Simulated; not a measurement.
# Se2CrCu, PBE +U: a self-consistent calculation at fixed positions

Program: an electronic-structure code (development build), plane waves with its own PAW datasets. The cell matches entry 1537382 of the Crystallography Open Database, at 0.964 times its volume per atom.

## Input

Lengths are in Å, energies in eV and positions fractional. Keys for the starting density, mixing and convergence are left out.

```yaml
crystal:
  lattice:
    - [1.81199568, 1.04615711, 6.38734157]
    - [-1.81199568, 1.04615711, 6.38734157]
    - [0.0, -2.09231423, 6.38734157]
  atoms:
    - { symbol: Se, position: [0.0, 0.0, 0.0] }
    - { symbol: Se, position: [0.13, 0.13, 0.13] }
    - { symbol: Cr, position: [0.74, 0.74, 0.74], spin: 3, spin_axis: [0.08315, -0.32696, -0.94137] }
    - { symbol: Cu, position: [0.26, 0.26, 0.26], spin: 1, spin_axis: [-0.1445, 0.63841, 0.75601] }
kpoints:
  mp_grid: { grid: [6, 6, 6], shift: [0.5, 0.5, 0.5] }
magnetization:
  noncollinear: true
  spin_orbit: false
scf:
  occupations: { method: fermi_dirac }
hamiltonian:
  pseudopotentials: { kind: paw }
  xc: pbe
  hubbard:
    projectors: all-electron-ortho-atomic
    sites:
      - { species: Cr, l: d, u_eff: 3.9 }
      - { species: Cu, l: d, u_eff: 5.21 }
basis:
  ecutwfc: 420
```

## Result

- Free energy: -20937.7632 eV per cell, -5234.4408 eV per atom (its zero depends on the PAW datasets)
- Energy extrapolated to zero smearing: -20937.7406 eV per cell
- Valence electrons: 65
- k-points at the start of the run: 216
- Spin: spinor wavefunctions
- Total spin moment of the cell: about (0.3, -1.1, -3.0) μB

Electrons near each atom are the smooth valence density's integral over a sphere (radii in Å: Se 1.40, Cr 1.40, Cu 1.40). The spheres may overlap, only waves up to 11 Å⁻¹ are summed, and the values aren't ionic charges. The spin moments are the program's own, under a smooth weight round each atom that overlaps its neighbours', so an atom can show some of a neighbour's spin and they needn't add up to the total.

| Atom | Electrons | Spin moment (x, y, z), μB |
|---|---|---|
| Se 1 | 15.39 | -0.01, 0.03, 0.09 |
| Se 2 | 15.44 | -0.01, 0.03, 0.09 |
| Cr 3 | 13.68 | 0.26, -1.04, -2.98 |
| Cu 4 | 18.48 | 0.00, 0.01, 0.04 |

Eigenvalues of the Hubbard occupation matrices (spin and orbital together):

- Cr 3 3d: 0.04 0.09 0.09 0.21 0.21 0.72 0.72 0.96 0.96 0.98
- Cu 4 3d: 0.98 0.98 0.98 0.98 0.99 0.99 1.00 1.00 1.00 1.00

Long-wave Fourier components of the smooth valence density, as its integral over the cell times exp(-iG·r), in electrons:

| h k l | d, Å | Re | Im |
|---|---|---|---|
| 1 1 1 | 6.387 | 8.98 | -4.13 |
| 2 2 2 | 3.194 | -9.60 | 13.1 |
| 0 0 1 | 3.097 | 17.2 | -13.3 |
| 1 0 0 | 3.097 | 17.2 | -13.3 |
| 0 1 0 | 3.097 | 17.2 | -13.3 |
| 1 1 0 | 2.982 | -13.6 | -10.2 |
| 1 0 1 | 2.982 | -13.6 | -10.2 |
| 0 1 1 | 2.982 | -13.6 | -10.2 |
| 1 1 2 | 2.625 | 21.6 | -0.06 |
| 2 1 1 | 2.625 | 21.6 | -0.06 |
| 1 2 1 | 2.625 | 21.6 | -0.06 |
| 2 2 1 | 2.428 | -2.71 | 2.74 |
| 2 1 2 | 2.428 | -2.71 | 2.74 |
| 1 2 2 | 2.428 | -2.71 | 2.74 |

This state isn't known to be the ground state.
